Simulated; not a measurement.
# F4S4Hg6, PBE: a self-consistent calculation at fixed positions

Program: an electronic-structure code (development build), plane waves with its own PAW datasets. The cell is strained, with displaced atoms. It was generated, and needn't be a real material.

## Input

Lengths are in Å, energies in eV and positions fractional. Keys for the starting density, mixing and convergence are left out.

```yaml
crystal:
  lattice:
    - [-4.133739, 4.025534, 4.012959]
    - [4.169294, -4.079286, 4.102267]
    - [4.242226, 4.187773, -4.066711]
  atoms:
    - { symbol: F, position: [0.0755, 0.080513, 0.070411] }
    - { symbol: F, position: [0.48388, 0.972109, 0.418559] }
    - { symbol: F, position: [0.390241, 0.501221, 0.993165] }
    - { symbol: F, position: [0.006226, 0.441282, 0.514825] }
    - { symbol: S, position: [0.600295, 0.574917, 0.575352] }
    - { symbol: S, position: [0.510028, 0.003491, 0.922977] }
    - { symbol: S, position: [0.89388, 0.488312, 0.999355] }
    - { symbol: S, position: [3.7e-05, 0.899821, 0.502227] }
    - { symbol: Hg, position: [0.221666, 0.552316, 0.293373] }
    - { symbol: Hg, position: [0.745394, 0.925544, 0.192774] }
    - { symbol: Hg, position: [0.322141, 0.260555, 0.576668] }
    - { symbol: Hg, position: [0.162289, 0.720637, 0.920754] }
    - { symbol: Hg, position: [0.596531, 0.347935, 0.26939] }
    - { symbol: Hg, position: [0.923963, 0.165659, 0.728582] }
kpoints:
  mp_grid: { grid: [3, 3, 3], shift: [0.0, 0.0, 0.5] }
magnetization:
  spin_polarized: false
scf:
  occupations: { method: cold, width: 0.0306 }
  lower_state_search: "off"
hamiltonian:
  pseudopotentials: { kind: paw }
  xc: pbe
basis:
  ecutwfc: 420
```

## Result

- Free energy: -89720.9889 eV per cell, -6408.6421 eV per atom (its zero depends on the PAW datasets)
- Energy extrapolated to zero smearing: -89720.9889 eV per cell
- Valence electrons: 172
- k-points at the start of the run: 14
- Spin: not polarised

Electrons near each atom are the smooth valence density's integral over a sphere (radii in Å: F 0.96, S 1.32, Hg 1.40). The spheres may overlap, only waves up to 11 Å⁻¹ are summed, and the values aren't ionic charges.

| Atom | Electrons |
|---|---|
| F 1 | 6.60 |
| F 2 | 6.61 |
| F 3 | 6.62 |
| F 4 | 6.62 |
| S 5 | 5.35 |
| S 6 | 5.20 |
| S 7 | 5.34 |
| S 8 | 5.28 |
| Hg 9 | 18.50 |
| Hg 10 | 18.51 |
| Hg 11 | 18.49 |
| Hg 12 | 18.49 |
| Hg 13 | 18.56 |
| Hg 14 | 18.45 |

Long-wave Fourier components of the smooth valence density, as its integral over the cell times exp(-iG·r), in electrons:

| h k l | d, Å | Re | Im |
|---|---|---|---|
| 0 0 1 | 5.953 | -2.86 | -17.5 |
| 0 1 0 | 5.865 | -7.27 | -15.9 |
| 1 0 -1 | 5.814 | -2.08 | -21.1 |
| 0 1 -1 | 5.810 | -5.13 | 17.0 |
| 1 -1 0 | 5.799 | -1.27 | 19.6 |
| 1 0 0 | 5.733 | 5.89 | -14.4 |
| 1 -1 -1 | 4.205 | -13.6 | 2.02 |
| 1 -1 1 | 4.105 | -11.3 | 4.93 |
| 1 1 -1 | 4.057 | -6.79 | 2.05 |
| 0 1 1 | 3.431 | 14.7 | 31.9 |
| 1 0 -2 | 3.426 | -13.8 | -24.1 |
| 0 1 -2 | 3.398 | 19.0 | 26.1 |
| 1 -2 0 | 3.387 | 19.0 | 35.4 |
| 1 0 1 | 3.377 | 19.2 | 22.6 |

This state isn't known to be the ground state.
